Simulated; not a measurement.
# Mg3Ge2, LDA: a self-consistent calculation at fixed positions

Program: an electronic-structure code (development build), plane waves with its own PAW datasets. The cell is a slab in vacuum. It was generated, and needn't be a real material.

## Input

Lengths are in Å, energies in eV and positions fractional. Keys for the starting density, mixing and convergence are left out.

```yaml
crystal:
  lattice:
    - [6.843539, 0.0, 0.0]
    - [-0.006462, 4.339765, 0.0]
    - [0.0, 0.0, 19.51836664]
  atoms:
    - { symbol: Mg, position: [0.642816, 0.27792, 0.43800274] }
    - { symbol: Mg, position: [0.378781, 0.290238, 0.56451274] }
    - { symbol: Ge, position: [0.252097, 0.247615, 0.43548726] }
    - { symbol: Ge, position: [0.762941, 0.249653, 0.56161484] }
    - { symbol: Mg, position: [0.014784, 0.775587, 0.50058532] }
kpoints:
  mp_grid: { grid: [3, 4, 1], shift: [0.0, 0.5, 0.0] }
magnetization:
  spin_polarized: false
scf:
  occupations: { method: fermi_dirac }
  lower_state_search: "off"
hamiltonian:
  pseudopotentials: { kind: paw }
  xc: lda
efield:
  axis: 3
  dipole_correction: true
basis:
  ecutwfc: 420
```

## Result

- Free energy: -14132.2998 eV per cell, -2826.4600 eV per atom (its zero depends on the PAW datasets)
- Energy extrapolated to zero smearing: -14132.2394 eV per cell
- Valence electrons: 58
- k-points at the start of the run: 6
- Spin: not polarised

Electrons near each atom are the smooth valence density's integral over a sphere (radii in Å: Mg 1.40, Ge 1.40). The spheres may overlap, only waves up to 11 Å⁻¹ are summed, and the values aren't ionic charges.

| Atom | Electrons |
|---|---|
| Mg 1 | 8.89 |
| Mg 2 | 8.86 |
| Ge 3 | 12.67 |
| Ge 4 | 12.71 |
| Mg 5 | 8.73 |

Long-wave Fourier components of the smooth valence density, as its integral over the cell times exp(-iG·r), in electrons:

| h k l | d, Å | Re | Im |
|---|---|---|---|
| 0 0 1 | 19.518 | -53.6 | -0.05 |
| 0 0 2 | 9.759 | 41.7 | 0.06 |
| 1 0 0 | 6.843 | -2.27 | -0.04 |
| 0 0 3 | 6.506 | -25.3 | 0.00 |
| 1 0 1 | 6.458 | -3.57 | 0.05 |
| 1 0 -1 | 6.458 | 6.35 | -0.10 |
| 1 0 2 | 5.603 | 9.79 | 0.04 |
| 1 0 -2 | 5.603 | -7.74 | 0.35 |
| 0 0 4 | 4.880 | 8.12 | -0.13 |
| 1 0 3 | 4.715 | -15.1 | -0.11 |
| 1 0 -3 | 4.715 | 6.27 | -0.62 |
| 0 1 0 | 4.340 | -1.92 | -30.8 |
| 0 1 1 | 4.236 | 1.51 | 27.3 |
| 0 1 -1 | 4.236 | 1.81 | 27.9 |

This state isn't known to be the ground state.
